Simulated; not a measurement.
# Mo2C3Er2, PBE +U: a self-consistent calculation at fixed positions

Program: an electronic-structure code (development build), plane waves with its own PAW datasets. The cell matches entry 1521829 of the Crystallography Open Database, at 1.044 times its volume per atom.

## Input

Lengths are in Å, energies in eV and positions fractional. Keys for the starting density, mixing and convergence are left out.

```yaml
crystal:
  lattice:
    - [5.86298155, 1.67829686, 0.0]
    - [5.86298155, -1.67829686, 0.0]
    - [2.0754417, 0.0, -5.32871425]
  atoms:
    - { symbol: Mo, position: [0.1516, 0.1516, 0.6722] }
    - { symbol: Mo, position: [0.8484, 0.8484, 0.3278] }
    - { symbol: C, position: [0.0, 0.0, 0.0] }
    - { symbol: Er, position: [0.3896, 0.3896, 0.8278] }
    - { symbol: Er, position: [0.6104, 0.6104, 0.1722] }
    - { symbol: C, position: [0.7511, 0.7511, 0.7382] }
    - { symbol: C, position: [0.2489, 0.2489, 0.2618] }
kpoints:
  mp_grid: { grid: [6, 6, 4], shift: [0.5, 0.5, 0.0] }
magnetization:
  spin_polarized: true
scf:
  occupations: { method: fermi_dirac }
hamiltonian:
  pseudopotentials: { kind: paw }
  xc: pbe
  hubbard:
    projectors: all-electron-ortho-atomic
    sites:
      - { species: Er, l: f, u_eff: 4.28 }
      - { species: Mo, l: d, u_eff: 0.69 }
total_charge: 2
basis:
  ecutwfc: 420
```

## Result

- Free energy: -34868.9813 eV per cell, -4981.2830 eV per atom (its zero depends on the PAW datasets)
- Energy extrapolated to zero smearing: -34868.9038 eV per cell
- Valence electrons: 82
- k-points at the start of the run: 72 (the crystal's symmetry wasn't imposed)
- Spin: collinear
- Total spin moment of the cell: about 6.1 μB

Electrons near each atom are the smooth valence density's integral over a sphere (radii in Å: Mo 1.40, C 1.06, Er 1.40). The spheres may overlap, only waves up to 11 Å⁻¹ are summed, and the values aren't ionic charges. The spin moments are the program's own, from other spheres that don't overlap.

| Atom | Electrons | Spin moment, μB |
|---|---|---|
| Mo 1 | 12.63 | 0.01 |
| Mo 2 | 12.63 | 0.01 |
| C 3 | 3.77 | -0.01 |
| Er 4 | 19.78 | 2.98 |
| Er 5 | 19.78 | 2.98 |
| C 6 | 3.74 | -0.01 |
| C 7 | 3.74 | -0.01 |

Long-wave Fourier components of the smooth valence density, as its integral over the cell times exp(-iG·r), in electrons:

| h k l | d, Å | Re | Im |
|---|---|---|---|
| 1 1 0 | 5.463 | -4.10 | 0.00 |
| 0 0 1 | 5.329 | 10.0 | 0.00 |
| 1 1 1 | 4.779 | -3.30 | 0.00 |
| 1 1 -1 | 3.268 | 20.7 | 0.00 |
| 0 1 0 | 3.209 | -10.9 | 0.00 |
| 1 0 0 | 3.209 | -10.9 | 0.00 |
| 2 2 1 | 2.894 | -21.8 | 0.00 |
| 0 1 1 | 2.888 | 9.94 | 0.00 |
| 1 0 1 | 2.888 | 9.95 | 0.00 |
| 1 1 2 | 2.834 | -27.2 | 0.00 |
| 2 2 0 | 2.732 | -29.5 | 0.00 |
| 0 0 2 | 2.664 | -24.2 | 0.00 |
| 0 1 -1 | 2.628 | -31.2 | 0.00 |
| 1 0 -1 | 2.628 | -31.2 | 0.00 |

This state isn't known to be the ground state. An open f shell has many self-consistent states, and a run often ends in a higher one.
